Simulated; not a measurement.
# NaBeH3, PBE: a self-consistent calculation at fixed positions

Program: an electronic-structure code (development build), plane waves with its own PAW datasets. The cell is strained, with displaced atoms. It was generated, and needn't be a real material.

## Input

Lengths are in Å, energies in eV and positions fractional. Keys for the starting density, mixing and convergence are left out.

```yaml
crystal:
  lattice:
    - [3.334568, -0.010068, 0.057627]
    - [-0.010068, 3.158096, -0.002722]
    - [0.057627, -0.002722, 3.359155]
  atoms:
    - { symbol: Na, position: [0.501373, 0.490847, 0.504896] }
    - { symbol: Be, position: [0.000472, 0.000802, 0.999755] }
    - { symbol: H, position: [0.991433, 0.001426, 0.500749] }
    - { symbol: H, position: [0.492588, 0.997859, 0.009757] }
    - { symbol: H, position: [0.996152, 0.511211, 0.012382] }
kpoints:
  mp_grid: { grid: [5, 6, 5], shift: [0.5, 0.0, 0.0] }
magnetization:
  spin_polarized: false
scf:
  occupations: { method: fermi_dirac }
  lower_state_search: "off"
hamiltonian:
  pseudopotentials: { kind: paw }
  xc: pbe
basis:
  ecutwfc: 420
```

## Result

- Free energy: -1626.9923 eV per cell, -325.3985 eV per atom (its zero depends on the PAW datasets)
- Energy extrapolated to zero smearing: -1626.9923 eV per cell
- Valence electrons: 14
- k-points at the start of the run: 76
- Spin: not polarised

Electrons near each atom are the smooth valence density's integral over a sphere (radii in Å: Na 1.40, Be 1.31, H 0.66). The spheres may overlap, only waves up to 11 Å⁻¹ are summed, and the values aren't ionic charges.

| Atom | Electrons |
|---|---|
| Na 1 | 8.47 |
| Be 2 | 2.21 |
| H 3 | 0.71 |
| H 4 | 0.71 |
| H 5 | 0.73 |

Long-wave Fourier components of the smooth valence density, as its integral over the cell times exp(-iG·r), in electrons:

| h k l | d, Å | Re | Im |
|---|---|---|---|
| 0 0 1 | 3.358 | -5.45 | 0.11 |
| 1 0 0 | 3.333 | -5.45 | 0.08 |
| 0 1 0 | 3.158 | -5.40 | -0.33 |
| 1 0 1 | 2.407 | 5.59 | -0.29 |
| 1 0 -1 | 2.326 | 5.46 | 0.08 |
| 0 1 -1 | 2.302 | 5.38 | 0.56 |
| 1 -1 0 | 2.300 | 5.39 | -0.44 |
| 0 1 1 | 2.299 | 5.41 | 0.24 |
| 1 1 0 | 2.285 | 5.37 | 0.30 |
| 1 -1 1 | 1.920 | -6.51 | 0.46 |
| 1 1 1 | 1.909 | -6.50 | -0.05 |
| 1 -1 -1 | 1.876 | -6.38 | 0.02 |
| 1 1 -1 | 1.870 | -6.35 | -0.49 |
| 0 0 2 | 1.679 | 5.60 | -0.38 |

This state isn't known to be the ground state.
